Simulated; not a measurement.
# Nd2Os4, a composed functional +U: a self-consistent calculation at fixed positions

Program: an electronic-structure code (development build), plane waves with its own PAW datasets. The cell is a known structure type with other elements put in, then strained and with its atoms displaced. It was generated, and needn't be a real material.

## Input

Lengths are in Å, energies in eV and positions fractional. Keys for the starting density, mixing and convergence are left out.

```yaml
crystal:
  lattice:
    - [-0.016037, 3.909276, 3.922719]
    - [3.948431, -0.027621, 3.934303]
    - [3.916891, 3.889319, 0.003919]
  atoms:
    - { symbol: Nd, position: [0.039006, 0.98003, 0.939855] }
    - { symbol: Nd, position: [0.236949, 0.303784, 0.200032] }
    - { symbol: Os, position: [0.633885, 0.626135, 0.681997] }
    - { symbol: Os, position: [0.112619, 0.620445, 0.626906] }
    - { symbol: Os, position: [0.655732, 0.620077, 0.185063] }
    - { symbol: Os, position: [0.640591, 0.079836, 0.618356] }
kpoints:
  mp_grid: { grid: [4, 4, 4], shift: [0.5, 0.5, 0.5] }
magnetization:
  spin_polarized: false
scf:
  occupations: { method: cold, width: 0.0328 }
hamiltonian:
  pseudopotentials: { kind: paw }
  xc:
    exchange: { pbe: { weight: 1.0, kappa: 0.613, mu: 0.2723 } }
    correlation: lyp
  hubbard:
    projectors: all-electron-ortho-atomic
    sites: [{ species: Nd, l: f, u_eff: 7.29 }]
basis:
  ecutwfc: 420
```

## Result

- Free energy: -60482.1373 eV per cell, -10080.3562 eV per atom (its zero depends on the PAW datasets)
- Energy extrapolated to zero smearing: -60482.1370 eV per cell
- Valence electrons: 92
- k-points at the start of the run: 32
- Spin: not polarised

Electrons near each atom are the smooth valence density's integral over a sphere (radii in Å: Nd 1.40, Os 1.40). The spheres may overlap, only waves up to 11 Å⁻¹ are summed, and the values aren't ionic charges.

| Atom | Electrons |
|---|---|
| Nd 1 | 11.78 |
| Nd 2 | 11.78 |
| Os 3 | 15.06 |
| Os 4 | 14.92 |
| Os 5 | 14.82 |
| Os 6 | 14.93 |

Eigenvalues of the Hubbard occupation matrices (for one spin):

- Nd 1 4f: 0.01 0.01 0.01 0.01 0.01 0.77 0.97
- Nd 2 4f: 0.01 0.01 0.01 0.01 0.01 0.74 0.98

Long-wave Fourier components of the smooth valence density, as the integral over the cell of the density times exp(-iG·r), in electrons:

| h k l | d, Å | Re | Im |
|---|---|---|---|
| 0 1 0 | 4.561 | -9.41 | 11.8 |
| 1 0 0 | 4.543 | -3.29 | 8.87 |
| 1 1 1 | 4.519 | -6.00 | -6.35 |
| 0 0 1 | 4.513 | -5.81 | 11.4 |
| 0 1 1 | 3.940 | -4.78 | 3.95 |
| 1 1 0 | 3.926 | -5.63 | 1.08 |
| 1 0 1 | 3.913 | 0.83 | -3.05 |
| 1 -1 0 | 2.793 | 11.4 | 0.76 |
| 1 2 1 | 2.787 | 11.9 | -3.09 |
| 1 0 -1 | 2.776 | 10.2 | -5.89 |
| 0 1 -1 | 2.774 | 10.8 | -7.35 |
| 2 1 1 | 2.769 | 10.5 | -1.15 |
| 1 1 2 | 2.760 | 15.6 | 21.1 |
| 0 2 1 | 2.385 | 11.5 | 18.6 |

A later search on this cell and these settings reached a state 4.5 meV per atom lower, so the state above isn't the ground state. Spin polarisation was switched off, and a magnetic state may lie much lower.
